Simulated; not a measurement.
# Hg2Sm2Cs2S6, r2SCAN: a self-consistent calculation at fixed positions

Program: an electronic-structure code (development build), plane waves with its own PAW datasets. The cell is a known structure type with other elements put in, then strained and with its atoms displaced. It was generated, and needn't be a real material.

## Input

Lengths are in Å, energies in eV and positions fractional. Keys for the starting density, mixing and convergence are left out.

```yaml
crystal:
  lattice:
    - [4.078134, -0.020751, -0.025647]
    - [2.077405, -7.63258, -0.009264]
    - [0.066518, 0.004997, -10.703224]
  atoms:
    - { symbol: Hg, position: [0.487509, 0.074565, 0.745162] }
    - { symbol: Hg, position: [0.565914, 0.893973, 0.235722] }
    - { symbol: Sm, position: [0.966825, 0.002353, 0.020269] }
    - { symbol: Sm, position: [0.031712, 0.023715, 0.502356] }
    - { symbol: Cs, position: [0.707058, 0.503189, 0.751937] }
    - { symbol: Cs, position: [0.270966, 0.505087, 0.2486] }
    - { symbol: S, position: [0.400814, 0.226608, 0.952927] }
    - { symbol: S, position: [0.604711, 0.739415, 0.446325] }
    - { symbol: S, position: [0.638114, 0.771747, 0.055597] }
    - { symbol: S, position: [0.433708, 0.250614, 0.54415] }
    - { symbol: S, position: [0.065365, 0.877727, 0.770075] }
    - { symbol: S, position: [0.964606, 0.115417, 0.239889] }
kpoints:
  mp_grid: { grid: [5, 3, 2], shift: [0.5, 0.5, 0.5] }
magnetization:
  spin_polarized: false
scf:
  occupations: { method: fermi_dirac }
  lower_state_search: standard
hamiltonian:
  pseudopotentials: { kind: paw }
  xc: r2scan
basis:
  ecutwfc: 500
```

## Result

- Free energy: -60984.0185 eV per cell, -5082.0015 eV per atom (its zero depends on the PAW datasets)
- Energy extrapolated to zero smearing: -60983.7687 eV per cell
- Valence electrons: 126
- k-points at the start of the run: 15
- Spin: not polarised

Electrons near each atom are the smooth valence density's integral over a sphere (radii in Å: Hg 1.40, Sm 1.40, Cs 1.40, S 1.32). The spheres may overlap, only waves up to 11 Å⁻¹ are summed, and the values aren't ionic charges.

| Atom | Electrons |
|---|---|
| Hg 1 | 18.72 |
| Hg 2 | 18.93 |
| Sm 3 | 13.82 |
| Sm 4 | 13.62 |
| Cs 5 | 6.70 |
| Cs 6 | 6.71 |
| S 7 | 5.39 |
| S 8 | 5.28 |
| S 9 | 5.69 |
| S 10 | 5.38 |
| S 11 | 5.37 |
| S 12 | 5.44 |

Long-wave Fourier components of the smooth valence density, as its integral over the cell times exp(-iG·r), in electrons:

| h k l | d, Å | Re | Im |
|---|---|---|---|
| 0 0 1 | 10.703 | 2.21 | -2.26 |
| 0 1 0 | 7.622 | 53.2 | 1.31 |
| 0 1 -1 | 6.212 | -15.2 | 2.80 |
| 0 1 1 | 6.205 | 21.4 | 3.52 |
| 0 0 2 | 5.351 | -14.7 | -6.91 |
| 0 1 -2 | 4.382 | 0.94 | 0.97 |
| 0 1 2 | 4.378 | 1.50 | -11.4 |
| 1 1 0 | 3.949 | -8.46 | 1.04 |
| 1 0 0 | 3.929 | -14.3 | 5.61 |
| 0 2 0 | 3.811 | 27.5 | -1.98 |
| 1 1 1 | 3.719 | -8.56 | 5.93 |
| 1 0 1 | 3.703 | 4.50 | 1.30 |
| 1 1 -1 | 3.691 | 4.96 | 4.81 |
| 1 0 -1 | 3.674 | -3.17 | 7.67 |

This state isn't known to be the ground state.
